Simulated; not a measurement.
# Rh2O4, revPBE0: a self-consistent calculation at fixed positions

Program: an electronic-structure code (development build), plane waves with its own PAW datasets. The cell is a known structure type with other elements put in, at an estimated volume. It was generated, and needn't be a real material.

## Input

Lengths are in Å, energies in eV and positions fractional. Keys for the starting density, mixing and convergence are left out.

```yaml
crystal:
  lattice:
    - [4.40523, 0.0, 0.0]
    - [0.0, 4.40523, 0.0]
    - [0.0, 0.0, 3.088579]
  atoms:
    - { symbol: Rh, position: [0.0, 0.0, 0.0] }
    - { symbol: Rh, position: [0.5, 0.5, 0.5] }
    - { symbol: O, position: [0.3077, 0.3077, 0.0] }
    - { symbol: O, position: [0.1923, 0.8077, 0.5] }
    - { symbol: O, position: [0.6923, 0.6923, 0.0] }
    - { symbol: O, position: [0.8077, 0.1923, 0.5] }
kpoints:
  mp_grid: { grid: [3, 3, 4], shift: [0, 0, 0] }
magnetization:
  spin_polarized: false
scf:
  occupations: { method: cold, width: 0.2423 }
hamiltonian:
  pseudopotentials: { kind: paw }
  xc: revpbe0
basis:
  ecutwfc: 420
```

## Result

The hybrid ran on the mesh above. Its free energy and density were then corrected to a 4×4×6 mesh, by adding the change that a revPBE run showed between the two meshes.

- Free energy: -15083.2903 eV per cell, -2513.8817 eV per atom (its zero depends on the PAW datasets)
- Valence electrons: 58
- k-points at the start of the run: 9
- Spin: not polarised

Electrons near each atom are the smooth valence density's integral over a sphere (radii in Å: Rh 1.40, O 0.95). The spheres may overlap, only waves up to 11 Å⁻¹ are summed, and the values aren't ionic charges.

| Atom | Electrons |
|---|---|
| Rh 1 | 17.17 |
| Rh 2 | 17.17 |
| O 3 | 5.79 |
| O 4 | 5.79 |
| O 5 | 5.79 |
| O 6 | 5.79 |

Long-wave Fourier components of the smooth valence density, as its integral over the cell times exp(-iG·r), in electrons:

| h k l | d, Å | Re | Im |
|---|---|---|---|
| 1 1 0 | 3.115 | 23.8 | 0.00 |
| 1 -1 0 | 3.115 | 23.8 | 0.00 |
| 0 1 1 | 2.529 | 12.4 | 0.00 |
| 0 1 -1 | 2.529 | 12.4 | 0.00 |
| 1 0 1 | 2.529 | 12.4 | 0.00 |
| 1 0 -1 | 2.529 | 12.4 | 0.00 |
| 0 2 0 | 2.203 | 5.16 | 0.00 |
| 2 0 0 | 2.203 | 5.16 | 0.00 |
| 1 1 1 | 2.193 | -11.8 | 0.00 |
| 1 1 -1 | 2.193 | -11.8 | 0.00 |
| 1 -1 1 | 2.193 | 11.8 | 0.00 |
| 1 -1 -1 | 2.193 | 11.8 | 0.00 |
| 1 2 0 | 1.970 | 7.36 | 0.00 |
| 1 -2 0 | 1.970 | -7.36 | 0.00 |

This state isn't known to be the ground state.
